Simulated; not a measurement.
# W2Fe2O8, PBE +U: a self-consistent calculation at fixed positions

Program: an electronic-structure code (development build), plane waves with its own PAW datasets. The cell matches entry 9000224 of the Crystallography Open Database, at 0.962 times its volume per atom.

## Input

Lengths are in Å, energies in eV and positions fractional. Keys for the starting density, mixing and convergence are left out.

```yaml
crystal:
  lattice:
    - [4.6883432, 0.0, 0.0]
    - [0.0, 5.64575223, 0.0]
    - [-0.01455854, 0.0, 4.90546777]
  atoms:
    - { symbol: W, position: [0.0, 0.1808, 0.25] }
    - { symbol: W, position: [0.0, 0.8192, 0.75] }
    - { symbol: Fe, position: [0.5, 0.3215, 0.75] }
    - { symbol: Fe, position: [0.5, 0.6785, 0.25] }
    - { symbol: O, position: [0.2158, 0.1068, 0.5833] }
    - { symbol: O, position: [0.7842, 0.1068, 0.9167] }
    - { symbol: O, position: [0.7842, 0.8932, 0.4167] }
    - { symbol: O, position: [0.2158, 0.8932, 0.0833] }
    - { symbol: O, position: [0.2623, 0.385, 0.0912] }
    - { symbol: O, position: [0.7377, 0.385, 0.4088] }
    - { symbol: O, position: [0.7377, 0.615, 0.9088] }
    - { symbol: O, position: [0.2623, 0.615, 0.5912] }
kpoints:
  mp_grid: { grid: [4, 3, 4], shift: [0.0, 0.0, 0.5] }
magnetization:
  spin_polarized: true
scf:
  occupations: { method: methfessel_paxton, width: 0.184 }
hamiltonian:
  pseudopotentials: { kind: paw }
  xc: pbe
  hubbard:
    projectors: all-electron-ortho-atomic
    sites:
      - { species: Fe, l: d, u_eff: 2.42 }
      - { species: O, l: p, u_eff: 6.87 }
basis:
  ecutwfc: 420
```

## Result

- Free energy: -34246.9714 eV per cell, -2853.9143 eV per atom (its zero depends on the PAW datasets)
- Energy extrapolated to zero smearing: -34246.9768 eV per cell
- Valence electrons: 108
- k-points at the start of the run: 24 (the crystal's symmetry wasn't imposed)
- Spin: collinear
- Total spin moment of the cell: about 0.0 μB

Electrons near each atom are the smooth valence density's integral over a sphere (radii in Å: W 1.40, Fe 1.40, O 0.95). The spheres may overlap, only waves up to 11 Å⁻¹ are summed, and the values aren't ionic charges. The spin moments are the program's own, from other spheres that don't overlap.

| Atom | Electrons | Spin moment, μB |
|---|---|---|
| W 1 | 13.03 | 0.02 |
| W 2 | 13.03 | -0.02 |
| Fe 3 | 15.62 | -3.41 |
| Fe 4 | 15.62 | 3.41 |
| O 5 | 5.88 | -0.01 |
| O 6 | 5.88 | -0.01 |
| O 7 | 5.88 | 0.01 |
| O 8 | 5.88 | 0.01 |
| O 9 | 5.84 | -0.01 |
| O 10 | 5.84 | -0.01 |
| O 11 | 5.84 | 0.01 |
| O 12 | 5.84 | 0.01 |

Long-wave Fourier components of the smooth valence density, as the integral over the cell of the density times exp(-iG·r), in electrons:

| h k l | d, Å | Re | Im |
|---|---|---|---|
| 0 1 0 | 5.646 | -2.28 | 0.00 |
| 1 0 0 | 4.688 | -3.93 | 0.00 |
| 0 1 1 | 3.703 | 5.92 | 0.00 |
| 0 1 -1 | 3.703 | -5.92 | 0.00 |
| 1 1 0 | 3.607 | 22.1 | 0.00 |
| 1 -1 0 | 3.607 | 22.1 | 0.00 |
| 1 1 -1 | 2.909 | 29.9 | 0.00 |
| 1 -1 -1 | 2.909 | -29.9 | 0.00 |
| 1 1 1 | 2.903 | -30.8 | 0.00 |
| 1 -1 1 | 2.903 | 30.8 | 0.00 |
| 0 2 0 | 2.823 | -16.0 | 0.00 |
| 0 0 2 | 2.453 | -16.5 | 0.00 |
| 0 2 1 | 2.447 | -8.04 | 0.00 |
| 0 2 -1 | 2.447 | 8.04 | 0.00 |

This state isn't known to be the ground state.
